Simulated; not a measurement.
# S4F8, LDA: a self-consistent calculation at fixed positions

Program: an electronic-structure code (development build), plane waves with its own PAW datasets. The cell is a crystal's, with a point defect. It was generated, and needn't be a real material.

## Input

Lengths are in Å, energies in eV and positions fractional. Keys for the starting density, mixing and convergence are left out.

```yaml
crystal:
  lattice:
    - [8.659826, -0.05859, -0.084569]
    - [-0.037322, 5.553266, -0.079187]
    - [-0.03481, -0.05117, 3.530517]
  atoms:
    - { symbol: S, position: [0.428165, 0.226711, 0.227473] }
    - { symbol: S, position: [0.584496, 0.758021, 0.740178] }
    - { symbol: S, position: [0.924109, 0.262371, 0.242575] }
    - { symbol: F, position: [0.084359, 0.738813, 0.749397] }
    - { symbol: F, position: [0.175113, 0.0418, 0.241697] }
    - { symbol: F, position: [0.836714, 0.963823, 0.739633] }
    - { symbol: F, position: [0.662252, 0.472117, 0.240391] }
    - { symbol: S, position: [0.341492, 0.530477, 0.722854] }
    - { symbol: F, position: [0.471844, 0.10134, 0.759336] }
    - { symbol: F, position: [0.535258, 0.913324, 0.24826] }
    - { symbol: F, position: [0.967404, 0.389204, 0.767219] }
    - { symbol: F, position: [0.044359, 0.606972, 0.234334] }
kpoints:
  mp_grid: { grid: [2, 3, 5], shift: [0.0, 0.5, 0.0] }
magnetization:
  spin_polarized: false
scf:
  occupations: { method: fermi_dirac, width: 0.0242 }
  lower_state_search: "off"
hamiltonian:
  pseudopotentials: { kind: paw }
  xc: lda
basis:
  ecutwfc: 420
```

## Result

- Free energy: -9806.6020 eV per cell, -817.2168 eV per atom (its zero depends on the PAW datasets)
- Energy extrapolated to zero smearing: -9806.5946 eV per cell
- Valence electrons: 80
- k-points at the start of the run: 16
- Spin: not polarised

Electrons near each atom are the smooth valence density's integral over a sphere (radii in Å: S 1.32, F 0.96). The spheres may overlap, only waves up to 11 Å⁻¹ are summed, and the values aren't ionic charges.

| Atom | Electrons |
|---|---|
| S 1 | 5.17 |
| S 2 | 4.85 |
| S 3 | 4.76 |
| F 4 | 6.42 |
| F 5 | 6.44 |
| F 6 | 6.49 |
| F 7 | 6.50 |
| S 8 | 4.90 |
| F 9 | 6.72 |
| F 10 | 6.67 |
| F 11 | 6.61 |
| F 12 | 6.44 |

Long-wave Fourier components of the smooth valence density, as its integral over the cell times exp(-iG·r), in electrons:

| h k l | d, Å | Re | Im |
|---|---|---|---|
| 1 0 0 | 8.658 | 1.41 | 0.20 |
| 0 1 0 | 5.551 | 2.58 | 1.12 |
| 1 -1 0 | 4.703 | -9.97 | -4.26 |
| 1 1 0 | 4.644 | -8.60 | 1.12 |
| 2 0 0 | 4.329 | 20.3 | -5.59 |
| 0 0 1 | 3.529 | 1.66 | 0.17 |
| 2 -1 0 | 3.437 | -15.1 | 2.77 |
| 2 1 0 | 3.391 | 12.4 | 3.79 |
| 1 0 -1 | 3.291 | 2.33 | -4.55 |
| 1 0 1 | 3.245 | -1.02 | 4.29 |
| 0 1 -1 | 3.018 | 3.35 | -3.52 |
| 0 1 1 | 2.940 | -4.11 | 1.46 |
| 3 0 0 | 2.886 | -4.18 | -2.21 |
| 1 1 -1 | 2.858 | 13.1 | -1.01 |

This state isn't known to be the ground state.
